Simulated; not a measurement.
# CeS2RbHo4P4, PBE: a self-consistent calculation at fixed positions

Program: an electronic-structure code (development build), plane waves with its own PAW datasets. The cell is a stack of two films. It was generated, and needn't be a real material.

## Input

Lengths are in Å, energies in eV and positions fractional. Keys for the starting density, mixing and convergence are left out.

```yaml
crystal:
  lattice:
    - [4.288656, 0.021632, 0.013696]
    - [2.125592, -3.648415, 0.006502]
    - [0.072214, 0.002103, 20.622236]
  atoms:
    - { symbol: Ce, position: [0.072085, 0.188192, 0.326669] }
    - { symbol: S, position: [0.081914, 0.211227, 0.045516] }
    - { symbol: S, position: [0.427633, 0.425282, 0.267701] }
    - { symbol: Rb, position: [0.730933, 0.871225, 0.137848] }
    - { symbol: Ho, position: [0.530423, 0.592308, 0.500031] }
    - { symbol: Ho, position: [0.826647, 0.966869, 0.659608] }
    - { symbol: Ho, position: [0.230865, 0.208778, 0.802386] }
    - { symbol: Ho, position: [0.509113, 0.584766, 0.949026] }
    - { symbol: P, position: [0.835205, 0.914031, 0.413695] }
    - { symbol: P, position: [0.157394, 0.244146, 0.578392] }
    - { symbol: P, position: [0.562001, 0.506629, 0.721841] }
    - { symbol: P, position: [0.904243, 0.861775, 0.871248] }
kpoints:
  mp_grid: { grid: [5, 5, 1], shift: [0.5, 0.5, 0.5] }
magnetization:
  spin_polarized: false
scf:
  occupations: { method: fermi_dirac }
  lower_state_search: "off"
hamiltonian:
  pseudopotentials: { kind: paw }
  xc: pbe
basis:
  ecutwfc: 420
```

## Result

- Free energy: -59952.9465 eV per cell, -4996.0789 eV per atom (its zero depends on the PAW datasets)
- Energy extrapolated to zero smearing: -59951.4988 eV per cell
- Valence electrons: 137
- k-points at the start of the run: 13
- Spin: not polarised

Electrons near each atom are the smooth valence density's integral over a sphere (radii in Å: Ce 1.40, S 1.32, Rb 1.40, Ho 1.40, P 1.39). The spheres may overlap, only waves up to 11 Å⁻¹ are summed, and the values aren't ionic charges.

| Atom | Electrons |
|---|---|
| Ce 1 | 9.41 |
| S 2 | 5.24 |
| S 3 | 5.44 |
| Rb 4 | 7.50 |
| Ho 5 | 18.83 |
| Ho 6 | 19.04 |
| Ho 7 | 18.90 |
| Ho 8 | 18.79 |
| P 9 | 4.49 |
| P 10 | 4.42 |
| P 11 | 4.64 |
| P 12 | 4.54 |

Long-wave Fourier components of the smooth valence density, as its integral over the cell times exp(-iG·r), in electrons:

| h k l | d, Å | Re | Im |
|---|---|---|---|
| 0 0 1 | 20.622 | -6.21 | 27.2 |
| 0 0 2 | 10.311 | 3.74 | 8.22 |
| 0 0 3 | 6.874 | 2.09 | 4.84 |
| 0 0 4 | 5.155 | 8.13 | 2.78 |
| 0 0 5 | 4.124 | -12.8 | 2.67 |
| 1 0 0 | 3.716 | -13.9 | 4.00 |
| 1 1 0 | 3.684 | 10.8 | -10.9 |
| 1 0 1 | 3.661 | -0.39 | -10.3 |
| 0 1 0 | 3.659 | -2.02 | -1.68 |
| 1 0 -1 | 3.654 | -5.03 | -10.3 |
| 1 1 1 | 3.630 | -11.9 | -7.55 |
| 1 1 -1 | 3.623 | -3.59 | -2.14 |
| 0 1 -1 | 3.603 | -8.96 | -10.8 |
| 0 1 1 | 3.603 | 0.19 | 4.74 |

This state isn't known to be the ground state.
